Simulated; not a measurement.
# ThH2, PBE0 with spin-orbit coupling: a self-consistent calculation at fixed positions

Program: an electronic-structure code (development build), plane waves with its own PAW datasets. The cell is strained, with displaced atoms. It was generated, and needn't be a real material.

## Input

Lengths are in Å, energies in eV and positions fractional. Keys for the starting density, mixing and convergence are left out.

```yaml
crystal:
  lattice:
    - [-2.056465, 2.053242, 2.524311]
    - [2.053006, -2.05358, 2.521767]
    - [2.055791, 2.052906, -2.524587]
  atoms:
    - { symbol: Th, position: [0.990439, 0.980739, 0.953445] }
    - { symbol: H, position: [0.765801, 0.267158, 0.490409] }
    - { symbol: H, position: [0.244227, 0.751066, 0.467671] }
kpoints:
  mp_grid: { grid: [3, 3, 4], shift: [0, 0, 0] }
magnetization:
  noncollinear: true
  spin_orbit: true
scf:
  occupations: { method: fermi_dirac, width: 0.0726 }
hamiltonian:
  pseudopotentials: { kind: paw_fr }
  xc: pbe0
basis:
  ecutwfc: 420
```

## Result

The hybrid ran on the mesh above. Its free energy and density were then corrected to a 6×6×6 mesh, by adding the change that a PBE run showed between the two meshes.

- Free energy: -13298.0117 eV per cell, -4432.6706 eV per atom (its zero depends on the PAW datasets)
- Valence electrons: 14
- k-points at the start of the run: 19
- Spin: spinor wavefunctions, with every site's spin moment under 0.01 μB

Electrons near each atom are the smooth valence density's integral over a sphere (radii in Å: Th 1.40, H 0.66). The spheres may overlap, only waves up to 11 Å⁻¹ are summed, and the values aren't ionic charges.

| Atom | Electrons |
|---|---|
| Th 1 | 8.43 |
| H 2 | 0.68 |
| H 3 | 0.68 |

Long-wave Fourier components of the smooth valence density, as its integral over the cell times exp(-iG·r), in electrons:

| h k l | d, Å | Re | Im |
|---|---|---|---|
| 1 0 -1 | 3.188 | 4.03 | -0.97 |
| 0 1 -1 | 3.185 | 4.03 | -0.70 |
| 1 0 0 | 3.185 | 4.23 | 0.25 |
| 0 1 0 | 3.184 | 4.01 | 0.51 |
| 1 -1 0 | 2.905 | 2.13 | -0.26 |
| 0 0 1 | 2.904 | 2.02 | 0.85 |
| 1 1 -1 | 2.523 | 1.33 | 0.00 |
| 1 -1 -1 | 2.054 | 2.10 | -0.50 |
| 1 -1 1 | 2.053 | 2.12 | 0.42 |
| 2 0 -1 | 1.906 | 1.69 | -0.31 |
| 1 1 -2 | 1.906 | 1.59 | -0.62 |
| 0 2 -1 | 1.904 | 1.68 | -0.26 |
| 1 1 0 | 1.904 | 1.67 | 0.06 |
| 2 -1 -1 | 1.727 | 0.34 | -0.10 |

This state isn't known to be the ground state.
